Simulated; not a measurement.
# H2Cl4O8, a composed functional: a self-consistent calculation at fixed positions

Program: an electronic-structure code (development build), plane waves with its own PAW datasets. The cell is a known structure type with other elements put in, then strained and with its atoms displaced. It was generated, and needn't be a real material.

## Input

Lengths are in Å, energies in eV and positions fractional. Keys for the starting density, mixing and convergence are left out.

```yaml
crystal:
  lattice:
    - [5.531447, -0.00326, 0.022021]
    - [2.769199, -5.878259, -0.015093]
    - [-0.022017, -0.024478, -5.484617]
  atoms:
    - { symbol: H, position: [0.242673, 0.492286, 0.742408] }
    - { symbol: H, position: [0.763532, 0.482426, 0.256026] }
    - { symbol: Cl, position: [0.587491, 0.850699, 0.732022] }
    - { symbol: Cl, position: [0.90711, 0.153913, 0.745422] }
    - { symbol: Cl, position: [0.437173, 0.142666, 0.257884] }
    - { symbol: Cl, position: [0.079519, 0.836661, 0.242352] }
    - { symbol: O, position: [0.469893, 0.702664, 0.882158] }
    - { symbol: O, position: [0.008551, 0.303317, 0.882721] }
    - { symbol: O, position: [0.712775, 0.281973, 0.592845] }
    - { symbol: O, position: [0.785861, 0.702494, 0.600809] }
    - { symbol: O, position: [0.512499, 0.290226, 0.087737] }
    - { symbol: O, position: [0.976578, 0.697132, 0.092514] }
    - { symbol: O, position: [0.311342, 0.710188, 0.405994] }
    - { symbol: O, position: [0.192983, 0.282056, 0.391893] }
kpoints:
  mp_grid: { grid: [4, 3, 4], shift: [0.5, 0.0, 0.0] }
magnetization:
  spin_polarized: false
scf:
  occupations: { method: fermi_dirac }
  lower_state_search: "off"
hamiltonian:
  pseudopotentials: { kind: paw }
  xc: { exchange: pbe, correlation: pbe }
basis:
  ecutwfc: 420
```

## Result

- Free energy: -8858.9471 eV per cell, -632.7819 eV per atom (its zero depends on the PAW datasets)
- Energy extrapolated to zero smearing: -8858.8149 eV per cell
- Valence electrons: 78
- k-points at the start of the run: 24
- Spin: not polarised

Electrons near each atom are the smooth valence density's integral over a sphere (radii in Å: H 0.66, Cl 1.28, O 0.95). The spheres may overlap, only waves up to 11 Å⁻¹ are summed, and the values aren't ionic charges.

| Atom | Electrons |
|---|---|
| H 1 | 0.36 |
| H 2 | 0.36 |
| Cl 3 | 8.35 |
| Cl 4 | 8.66 |
| Cl 5 | 7.92 |
| Cl 6 | 7.91 |
| O 7 | 5.63 |
| O 8 | 5.75 |
| O 9 | 6.12 |
| O 10 | 6.12 |
| O 11 | 5.75 |
| O 12 | 5.76 |
| O 13 | 5.80 |
| O 14 | 5.83 |

Long-wave Fourier components of the smooth valence density, as its integral over the cell times exp(-iG·r), in electrons:

| h k l | d, Å | Re | Im |
|---|---|---|---|
| 0 1 0 | 5.877 | -0.76 | -0.05 |
| 0 0 1 | 5.484 | -1.20 | 1.20 |
| 1 1 0 | 5.007 | -0.34 | -0.50 |
| 1 0 0 | 5.002 | -0.40 | 1.36 |
| 0 1 1 | 4.027 | -1.38 | -0.66 |
| 0 1 -1 | 3.992 | -1.07 | 0.56 |
| 1 0 -1 | 3.716 | 16.9 | -0.73 |
| 1 1 -1 | 3.704 | -15.8 | 1.63 |
| 1 1 1 | 3.692 | 15.8 | 3.32 |
| 1 0 1 | 3.676 | -15.0 | -0.70 |
| 1 2 0 | 3.199 | 0.48 | 0.91 |
| 1 -1 0 | 3.195 | -1.94 | 0.98 |
| 0 2 0 | 2.938 | -32.3 | -1.45 |
| 1 -1 -1 | 2.775 | 16.8 | -1.70 |

This state isn't known to be the ground state.
